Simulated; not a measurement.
# PbF6V, LDA with spin-orbit coupling: a self-consistent calculation at fixed positions

Program: an electronic-structure code (development build), plane waves with its own PAW datasets. The cell is a known structure type with other elements put in, at an estimated volume. It was generated, and needn't be a real material.

## Input

Lengths are in Å, energies in eV and positions fractional. Keys for the starting density, mixing and convergence are left out.

```yaml
crystal:
  lattice:
    - [2.615784, 4.530669, 0.0]
    - [-2.615784, 4.530669, 0.0]
    - [0.0, -3.020442, 4.736196]
  atoms:
    - { symbol: Pb, position: [0.5, 0.5, 0.5] }
    - { symbol: F, position: [0.239, 0.619, 0.76] }
    - { symbol: F, position: [0.902, 0.239, 0.76] }
    - { symbol: F, position: [0.619, 0.902, 0.76] }
    - { symbol: F, position: [0.761, 0.381, 0.24] }
    - { symbol: F, position: [0.098, 0.761, 0.24] }
    - { symbol: F, position: [0.381, 0.098, 0.24] }
    - { symbol: V, position: [0.0, 0.0, 0.0], spin: 2, spin_axis: [0.0, -0.5377, 0.84314] }
kpoints:
  mp_grid: { grid: [4, 4, 4], shift: [0.0, 0.0, 0.0] }
magnetization:
  noncollinear: true
  spin_orbit: true
scf:
  occupations: { method: fermi_dirac, width: 0.0238 }
hamiltonian:
  pseudopotentials: { kind: paw_fr }
  xc: lda
basis:
  ecutwfc: 420
```

## Result

- Free energy: -19263.6853 eV per cell, -2407.9607 eV per atom (its zero depends on the PAW datasets)
- Energy extrapolated to zero smearing: -19263.6712 eV per cell
- Valence electrons: 69
- k-points at the start of the run: 36
- Spin: spinor wavefunctions
- Total spin moment of the cell: about (0.9, -0.8, 0.1) μB

Electrons near each atom are the smooth valence density's integral over a sphere (radii in Å: Pb 1.40, F 0.96, V 1.40). The spheres may overlap, only waves up to 11 Å⁻¹ are summed, and the values aren't ionic charges. The spin moments are the program's own, under a smooth weight round each atom that overlaps its neighbours', so an atom can show some of a neighbour's spin and they needn't add up to the total.

| Atom | Electrons | Spin moment (x, y, z), μB |
|---|---|---|
| Pb 1 | 12.26 | -0.07, 0.05, -0.01 |
| F 2 | 6.69 | 0.02, -0.02, 0.00 |
| F 3 | 6.69 | 0.02, -0.02, 0.00 |
| F 4 | 6.69 | 0.02, -0.02, 0.00 |
| F 5 | 6.69 | 0.02, -0.02, 0.00 |
| F 6 | 6.69 | 0.02, -0.02, 0.00 |
| F 7 | 6.69 | 0.02, -0.02, 0.00 |
| V 8 | 12.56 | 1.00, -0.83, 0.08 |

Long-wave Fourier components of the smooth valence density, as its integral over the cell times exp(-iG·r), in electrons:

| h k l | d, Å | Re | Im |
|---|---|---|---|
| 0 0 1 | 4.736 | 2.37 | 0.00 |
| 0 1 0 | 4.316 | 1.98 | 0.00 |
| 1 0 0 | 4.316 | 1.98 | 0.00 |
| 1 1 -1 | 4.316 | 1.98 | 0.00 |
| 1 1 0 | 3.820 | 21.6 | 0.00 |
| 0 1 -1 | 3.820 | 21.6 | 0.00 |
| 1 0 -1 | 3.820 | 21.6 | 0.00 |
| 0 1 1 | 2.795 | 12.1 | 0.00 |
| 1 0 1 | 2.795 | 12.1 | 0.00 |
| 1 1 -2 | 2.795 | 12.1 | 0.00 |
| 1 -1 0 | 2.616 | -0.73 | 0.00 |
| 1 2 -1 | 2.616 | -0.73 | 0.00 |
| 2 1 -1 | 2.616 | -0.73 | 0.00 |
| 1 1 1 | 2.407 | -0.05 | 0.00 |

This state isn't known to be the ground state.
